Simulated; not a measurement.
# P3Si2Mg2, r2SCAN50: a self-consistent calculation at fixed positions

Program: an electronic-structure code (development build), plane waves with its own PAW datasets. The cell is a crystal's, with a point defect. It was generated, and needn't be a real material.

## Input

Lengths are in Å, energies in eV and positions fractional. Keys for the starting density, mixing and convergence are left out.

```yaml
crystal:
  lattice:
    - [-0.127783, 5.813176, -0.201924]
    - [5.452572, -0.127783, -0.079808]
    - [2.732727, 3.020647, -5.277347]
  atoms:
    - { symbol: P, position: [0.697476, 0.116587, 0.271098] }
    - { symbol: P, position: [0.874499, 0.923714, 0.75219] }
    - { symbol: P, position: [0.066802, 0.64991, 0.280727] }
    - { symbol: Si, position: [0.027815, 0.005288, 0.032433] }
    - { symbol: Si, position: [0.793747, 0.237691, 0.481473] }
    - { symbol: Mg, position: [0.277932, 0.750621, 0.500409] }
    - { symbol: Mg, position: [0.515965, 0.538555, 0.018922] }
kpoints:
  mp_grid: { grid: [2, 2, 2], shift: [0, 0, 0] }
magnetization:
  spin_polarized: false
scf:
  occupations: { method: methfessel_paxton, width: 0.2652 }
hamiltonian:
  pseudopotentials: { kind: paw }
  xc: r2scan50
basis:
  ecutwfc: 500
```

## Result

The hybrid ran on the mesh above. Its free energy and density were then corrected to a 4×4×4 mesh, by adding the change that an r2SCAN run showed between the two meshes.

- Free energy: -7404.4614 eV per cell, -1057.7802 eV per atom (its zero depends on the PAW datasets)
- Valence electrons: 43
- k-points at the start of the run: 8
- Spin: not polarised

Electrons near each atom are the smooth valence density's integral over a sphere (radii in Å: P 1.39, Si 1.40, Mg 1.40). The spheres may overlap, only waves up to 11 Å⁻¹ are summed, and the values aren't ionic charges.

| Atom | Electrons |
|---|---|
| P 1 | 4.99 |
| P 2 | 4.73 |
| P 3 | 4.97 |
| Si 4 | 3.57 |
| Si 5 | 3.85 |
| Mg 6 | 8.93 |
| Mg 7 | 8.98 |

Long-wave Fourier components of the smooth valence density, as its integral over the cell times exp(-iG·r), in electrons:

| h k l | d, Å | Re | Im |
|---|---|---|---|
| 1 0 1 | 5.206 | -5.89 | 7.06 |
| 0 0 1 | 5.125 | -1.19 | -5.21 |
| 1 0 0 | 4.901 | -2.24 | -1.16 |
| 0 1 1 | 4.872 | -7.07 | -1.27 |
| 0 1 0 | 4.750 | -1.79 | 9.95 |
| 1 -1 0 | 4.066 | -2.20 | 3.61 |
| 1 1 1 | 3.880 | 1.65 | -3.37 |
| 1 -1 1 | 3.227 | 16.9 | 4.29 |
| 1 1 2 | 3.201 | 13.0 | -12.0 |
| 1 -1 -1 | 3.145 | 17.3 | -5.14 |
| 1 0 2 | 3.039 | -9.54 | -6.00 |
| 1 1 0 | 2.996 | 16.1 | 1.09 |
| 0 1 2 | 2.935 | -7.02 | 8.09 |
| 2 0 1 | 2.899 | 10.6 | -4.92 |

This state isn't known to be the ground state.
